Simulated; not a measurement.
# Pt5SrGe2Ba2Zn2, r2SCAN: a self-consistent calculation at fixed positions

Program: an electronic-structure code (development build), plane waves with its own PAW datasets. The cell is a stack of two films. It was generated, and needn't be a real material.

## Input

Lengths are in Å, energies in eV and positions fractional. Keys for the starting density, mixing and convergence are left out.

```yaml
crystal:
  lattice:
    - [4.975242, -0.010589, 0.068517]
    - [-2.478448, -4.204584, -0.015812]
    - [0.189026, -0.058764, 13.572729]
  atoms:
    - { symbol: Pt, position: [0.762396, 0.054839, 0.094944] }
    - { symbol: Pt, position: [0.243672, 0.041732, 0.109236] }
    - { symbol: Pt, position: [0.316036, 0.592, 0.084258] }
    - { symbol: Pt, position: [0.461331, 0.947493, 0.292831] }
    - { symbol: Pt, position: [0.076334, 0.197472, 0.290914] }
    - { symbol: Sr, position: [0.794279, 0.595189, 0.285114] }
    - { symbol: Ge, position: [0.040904, 0.53634, 0.476862] }
    - { symbol: Ge, position: [0.709983, 0.821756, 0.74958] }
    - { symbol: Ba, position: [0.382744, 0.195071, 0.896201] }
    - { symbol: Ba, position: [0.486947, 0.243241, 0.606872] }
    - { symbol: Zn, position: [0.083288, 0.501966, 0.762345] }
    - { symbol: Zn, position: [0.694686, 0.821492, 0.460506] }
kpoints:
  mp_grid: { grid: [4, 4, 2], shift: [0.5, 0.5, 0.0] }
magnetization:
  spin_polarized: false
scf:
  occupations: { method: cold, width: 0.1957 }
  lower_state_search: "off"
hamiltonian:
  pseudopotentials: { kind: paw }
  xc: r2scan
basis:
  ecutwfc: 500
```

## Result

- Free energy: -93424.8542 eV per cell, -7785.4045 eV per atom (its zero depends on the PAW datasets)
- Energy extrapolated to zero smearing: -93424.8650 eV per cell
- Valence electrons: 172
- k-points at the start of the run: 16
- Spin: not polarised

Electrons near each atom are the smooth valence density's integral over a sphere (radii in Å: Pt 1.40, Sr 1.40, Ge 1.40, Ba 1.40, Zn 1.40). The spheres may overlap, only waves up to 11 Å⁻¹ are summed, and the values aren't ionic charges.

| Atom | Electrons |
|---|---|
| Pt 1 | 17.39 |
| Pt 2 | 17.38 |
| Pt 3 | 17.40 |
| Pt 4 | 17.06 |
| Pt 5 | 17.08 |
| Sr 6 | 8.44 |
| Ge 7 | 12.79 |
| Ge 8 | 12.83 |
| Ba 9 | 7.39 |
| Ba 10 | 7.42 |
| Zn 11 | 11.07 |
| Zn 12 | 11.14 |

Long-wave Fourier components of the smooth valence density, as its integral over the cell times exp(-iG·r), in electrons:

| h k l | d, Å | Re | Im |
|---|---|---|---|
| 0 0 1 | 13.569 | 8.05 | -41.0 |
| 0 0 2 | 6.784 | -16.4 | -14.7 |
| 0 0 3 | 4.523 | -5.18 | -37.7 |
| 1 0 0 | 4.290 | 0.32 | -7.77 |
| 1 -1 0 | 4.275 | -5.49 | 27.4 |
| 0 1 0 | 4.210 | 17.4 | 5.58 |
| 1 0 1 | 4.124 | -21.8 | -17.6 |
| 1 -1 1 | 4.100 | 10.4 | 8.25 |
| 1 0 -1 | 4.058 | 3.22 | -18.1 |
| 1 -1 -1 | 4.055 | -1.88 | 0.76 |
| 0 1 1 | 4.030 | 7.24 | -33.7 |
| 0 1 -1 | 4.011 | 21.9 | 14.6 |
| 1 0 2 | 3.673 | -11.4 | 4.31 |
| 1 -1 2 | 3.649 | -1.05 | -2.67 |

This state isn't known to be the ground state.
